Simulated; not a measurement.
# Rb2Se2, PBE: a self-consistent calculation at fixed positions

Program: an electronic-structure code (development build), plane waves with its own PAW datasets. The cell is a known structure type with other elements put in, at an estimated volume. It was generated, and needn't be a real material.

## Input

Lengths are in Å, energies in eV and positions fractional. Keys for the starting density, mixing and convergence are left out.

```yaml
crystal:
  lattice:
    - [0.0, 5.579848, 0.0]
    - [5.579848, 0.0, 0.0]
    - [2.789924, 2.789924, -7.027267]
  atoms:
    - { symbol: Rb, position: [0.5, 0.5, 0.0] }
    - { symbol: Rb, position: [0.25, 0.75, 0.5] }
    - { symbol: Se, position: [0.0, 0.0, 0.0] }
    - { symbol: Se, position: [0.75, 0.25, 0.5] }
kpoints:
  mp_grid: { grid: [4, 4, 3], shift: [0.5, 0.5, 0.5] }
magnetization:
  spin_polarized: false
scf:
  occupations: { method: fermi_dirac }
  lower_state_search: "off"
hamiltonian:
  pseudopotentials: { kind: paw }
  xc: pbe
basis:
  ecutwfc: 420
```

## Result

- Free energy: -17474.0540 eV per cell, -4368.5135 eV per atom (its zero depends on the PAW datasets)
- Energy extrapolated to zero smearing: -17473.9190 eV per cell
- Valence electrons: 50
- k-points at the start of the run: 16
- Spin: not polarised

Electrons near each atom are the smooth valence density's integral over a sphere (radii in Å: Rb 1.40, Se 1.40). The spheres may overlap, only waves up to 11 Å⁻¹ are summed, and the values aren't ionic charges.

| Atom | Electrons |
|---|---|
| Rb 1 | 7.42 |
| Rb 2 | 7.42 |
| Se 3 | 14.67 |
| Se 4 | 14.67 |

Long-wave Fourier components of the smooth valence density, as the integral over the cell of the density times exp(-iG·r), in electrons:

| h k l | d, Å | Re | Im |
|---|---|---|---|
| 0 1 0 | 5.186 | 7.50 | -7.50 |
| 0 1 1 | 5.186 | 7.50 | 7.50 |
| 1 0 0 | 5.186 | 7.50 | 7.50 |
| 1 0 1 | 5.186 | 7.50 | -7.50 |
| 0 1 2 | 3.588 | 6.94 | -6.94 |
| 0 1 -1 | 3.588 | 6.94 | 6.94 |
| 1 0 2 | 3.588 | 6.94 | 6.94 |
| 1 0 -1 | 3.588 | 6.94 | -6.94 |
| 0 0 2 | 3.514 | 34.0 | 0.00 |
| 1 1 0 | 3.440 | 33.2 | 0.00 |
| 1 1 2 | 3.440 | 33.2 | 0.00 |
| 1 -1 1 | 3.440 | 33.2 | 0.00 |
| 1 -1 -1 | 3.440 | 33.2 | 0.00 |
| 0 2 1 | 2.790 | 27.9 | 0.00 |

This state isn't known to be the ground state.
